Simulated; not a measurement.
# N2Cl6Ni2, r2SCAN +U: a self-consistent calculation at fixed positions

Program: an electronic-structure code (development build), plane waves with its own PAW datasets. The cell is a known structure type with other elements put in, at an estimated volume. It was generated, and needn't be a real material.

## Input

Lengths are in Å, energies in eV and positions fractional. Keys for the starting density, mixing and convergence are left out.

```yaml
crystal:
  lattice:
    - [6.283986, 0.0, 0.0]
    - [-3.141993, 5.442094, 0.0]
    - [0.0, 0.0, 5.336193]
  atoms:
    - { symbol: "N", position: [0.3333, 0.6667, 0.75] }
    - { symbol: "N", position: [0.6666, 0.3333, 0.25] }
    - { symbol: Cl, position: [0.1566, 0.8434, 0.25] }
    - { symbol: Cl, position: [0.3132, 0.1566, 0.75] }
    - { symbol: Cl, position: [0.1566, 0.3132, 0.25] }
    - { symbol: Cl, position: [0.8434, 0.1566, 0.75] }
    - { symbol: Cl, position: [0.6868, 0.8434, 0.25] }
    - { symbol: Cl, position: [0.8434, 0.6868, 0.75] }
    - { symbol: Ni, position: [0.0, 0.0, 0.0], spin: 2.0 }
    - { symbol: Ni, position: [0.0, 0.0, 0.5], spin: 2.0 }
kpoints:
  mp_grid: { grid: [4, 4, 4], shift: [0.0, 0.0, 0.0] }
magnetization:
  spin_polarized: true
scf:
  occupations: { method: fermi_dirac }
hamiltonian:
  pseudopotentials: { kind: paw }
  xc: r2scan
  hubbard:
    projectors: all-electron-ortho-atomic
    sites: [{ species: Ni, l: d, u_eff: 1.18 }]
    double_counting: amf
basis:
  ecutwfc: 500
```

## Result

- Free energy: -18956.9107 eV per cell, -1895.6911 eV per atom (its zero depends on the PAW datasets)
- Energy extrapolated to zero smearing: -18956.8428 eV per cell
- Valence electrons: 88
- k-points at the start of the run: 21
- Spin: collinear
- Total spin moment of the cell: about -4.0 μB

Electrons near each atom are the smooth valence density's integral over a sphere (radii in Å: N 1.02, Cl 1.28, Ni 1.38). The spheres may overlap, only waves up to 11 Å⁻¹ are summed, and the values aren't ionic charges. The spin moments are the program's own, from other spheres that don't overlap.

| Atom | Electrons | Spin moment, μB |
|---|---|---|
| N 1 | 4.08 | -2.73 |
| N 2 | 4.08 | -2.73 |
| Cl 3 | 6.33 | 0.00 |
| Cl 4 | 6.33 | 0.00 |
| Cl 5 | 6.33 | 0.00 |
| Cl 6 | 6.33 | 0.00 |
| Cl 7 | 6.33 | 0.00 |
| Cl 8 | 6.33 | 0.00 |
| Ni 9 | 18.51 | 0.81 |
| Ni 10 | 18.51 | 0.81 |

Long-wave Fourier components of the smooth valence density, as its integral over the cell times exp(-iG·r), in electrons:

| h k l | d, Å | Re | Im |
|---|---|---|---|
| 0 1 0 | 5.442 | 36.1 | 0.00 |
| 1 0 0 | 5.442 | 36.1 | 0.00 |
| 1 -1 0 | 5.442 | 36.1 | 0.00 |
| 0 1 1 | 3.810 | 0.11 | 0.00 |
| 0 1 -1 | 3.810 | -0.11 | 0.00 |
| 1 0 1 | 3.810 | -0.11 | 0.00 |
| 1 0 -1 | 3.810 | 0.11 | 0.00 |
| 1 -1 1 | 3.810 | 0.11 | 0.00 |
| 1 -1 -1 | 3.810 | -0.11 | 0.00 |
| 1 1 0 | 3.142 | 26.8 | 0.00 |
| 1 -2 0 | 3.142 | 26.8 | 0.00 |
| 2 -1 0 | 3.142 | 26.8 | 0.00 |
| 0 2 0 | 2.721 | 14.1 | 0.00 |
| 2 0 0 | 2.721 | 14.1 | 0.00 |

This state isn't known to be the ground state.
